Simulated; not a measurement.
# Li2, a composed functional: a self-consistent calculation at fixed positions

Program: an electronic-structure code (development build), plane waves with its own PAW datasets. The cell is disordered. It was generated, and needn't be a real material.

## Input

Lengths are in Å, energies in eV and positions fractional. Keys for the starting density, mixing and convergence are left out.

```yaml
crystal:
  lattice:
    - [2.932596, 0.781994, -0.407493]
    - [0.393814, 4.136129, 0.91528]
    - [0.026846, 0.112448, 4.202542]
  atoms:
    - { symbol: Li, position: [0.581926, 0.985624, 0.034682] }
    - { symbol: Li, position: [0.866221, 0.33061, 0.467721] }
kpoints:
  mp_grid: { grid: [6, 5, 5], shift: [0.0, 0.0, 0.5] }
magnetization:
  spin_polarized: false
scf:
  occupations: { method: fermi_dirac, width: 0.1252 }
  lower_state_search: "off"
hamiltonian:
  pseudopotentials: { kind: paw }
  xc: { exchange: r2scan, correlation: pbesol }
basis:
  ecutwfc: 500
```

## Result

- Free energy: -410.5914 eV per cell, -205.2957 eV per atom (its zero depends on the PAW datasets)
- Energy extrapolated to zero smearing: -410.5722 eV per cell
- Valence electrons: 6
- k-points at the start of the run: 76
- Spin: not polarised

Electrons near each atom are the smooth valence density's integral over a sphere (radii in Å: Li 1.40). The spheres may overlap, only waves up to 11 Å⁻¹ are summed, and the values aren't ionic charges.

| Atom | Electrons |
|---|---|
| Li 1 | 2.42 |
| Li 2 | 2.42 |

Long-wave Fourier components of the smooth valence density, as its integral over the cell times exp(-iG·r), in electrons:

| h k l | d, Å | Re | Im |
|---|---|---|---|
| 0 0 1 | 3.988 | -0.01 | -0.86 |
| 0 1 0 | 3.867 | 1.04 | -1.60 |
| 0 1 1 | 3.306 | 2.32 | 1.48 |
| 1 0 0 | 2.848 | -0.34 | 2.06 |
| 1 1 0 | 2.811 | -0.97 | -0.89 |
| 1 0 -1 | 2.590 | -2.88 | -0.49 |
| 0 1 -1 | 2.440 | 2.62 | 1.74 |
| 1 1 1 | 2.304 | -2.09 | 2.32 |
| 1 1 -1 | 2.290 | -1.76 | 1.90 |
| 1 0 1 | 2.116 | -1.92 | -0.30 |
| 1 -1 -1 | 2.036 | -0.02 | -0.05 |
| 0 1 2 | 2.033 | 1.28 | -2.03 |
| 0 0 2 | 1.994 | 2.75 | -0.04 |
| 1 -1 0 | 1.985 | -2.70 | 1.19 |

This state isn't known to be the ground state.
